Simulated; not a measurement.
# Cd2K2Se2, r2SCAN: a self-consistent calculation at fixed positions

Program: an electronic-structure code (development build), plane waves with its own PAW datasets. The cell is a known structure type with other elements put in, at an estimated volume. It was generated, and needn't be a real material.

## Input

Lengths are in Å, energies in eV and positions fractional. Keys for the starting density, mixing and convergence are left out.

```yaml
crystal:
  lattice:
    - [2.32484, 4.026737, 0.0]
    - [-2.32484, 4.026737, 0.0]
    - [0.0, 0.0, 9.751717]
  atoms:
    - { symbol: Cd, position: [0.3333, 0.3334, 0.25] }
    - { symbol: Cd, position: [0.6666, 0.6667, 0.75] }
    - { symbol: K, position: [0.0, 0.0, 0.0] }
    - { symbol: K, position: [0.0, 0.0, 0.5] }
    - { symbol: Se, position: [0.3333, 0.3334, 0.75] }
    - { symbol: Se, position: [0.6666, 0.6667, 0.25] }
kpoints:
  mp_grid: { grid: [5, 5, 2], shift: [0.0, 0.0, 0.0] }
magnetization:
  spin_polarized: false
scf:
  occupations: { method: fermi_dirac }
  lower_state_search: "off"
hamiltonian:
  pseudopotentials: { kind: paw }
  xc: r2scan
basis:
  ecutwfc: 500
```

## Result

- Free energy: -30581.1814 eV per cell, -5096.8636 eV per atom (its zero depends on the PAW datasets)
- Energy extrapolated to zero smearing: -30581.1454 eV per cell
- Valence electrons: 90
- k-points at the start of the run: 18
- Spin: not polarised

Electrons near each atom are the smooth valence density's integral over a sphere (radii in Å: Cd 1.40, K 1.40, Se 1.40). The spheres may overlap, only waves up to 11 Å⁻¹ are summed, and the values aren't ionic charges.

| Atom | Electrons |
|---|---|
| Cd 1 | 18.79 |
| Cd 2 | 18.79 |
| K 3 | 7.82 |
| K 4 | 7.82 |
| Se 5 | 15.02 |
| Se 6 | 15.02 |

Long-wave Fourier components of the smooth valence density, as its integral over the cell times exp(-iG·r), in electrons:

| h k l | d, Å | Re | Im |
|---|---|---|---|
| 0 0 2 | 4.876 | -47.7 | 0.00 |
| 0 1 0 | 4.027 | -16.1 | 0.01 |
| 1 0 0 | 4.027 | -16.1 | -0.01 |
| 1 1 0 | 4.027 | -16.1 | 0.00 |
| 0 1 1 | 3.722 | -4.94 | 0.00 |
| 0 1 -1 | 3.722 | 4.94 | 0.00 |
| 1 0 1 | 3.722 | -4.94 | 0.00 |
| 1 0 -1 | 3.722 | 4.94 | 0.00 |
| 1 1 1 | 3.722 | 4.94 | 0.00 |
| 1 1 -1 | 3.722 | -4.94 | 0.00 |
| 0 1 2 | 3.105 | 35.3 | -0.01 |
| 0 1 -2 | 3.105 | 35.3 | -0.01 |
| 1 0 2 | 3.105 | 35.3 | 0.01 |
| 1 0 -2 | 3.105 | 35.3 | 0.01 |

This state isn't known to be the ground state.
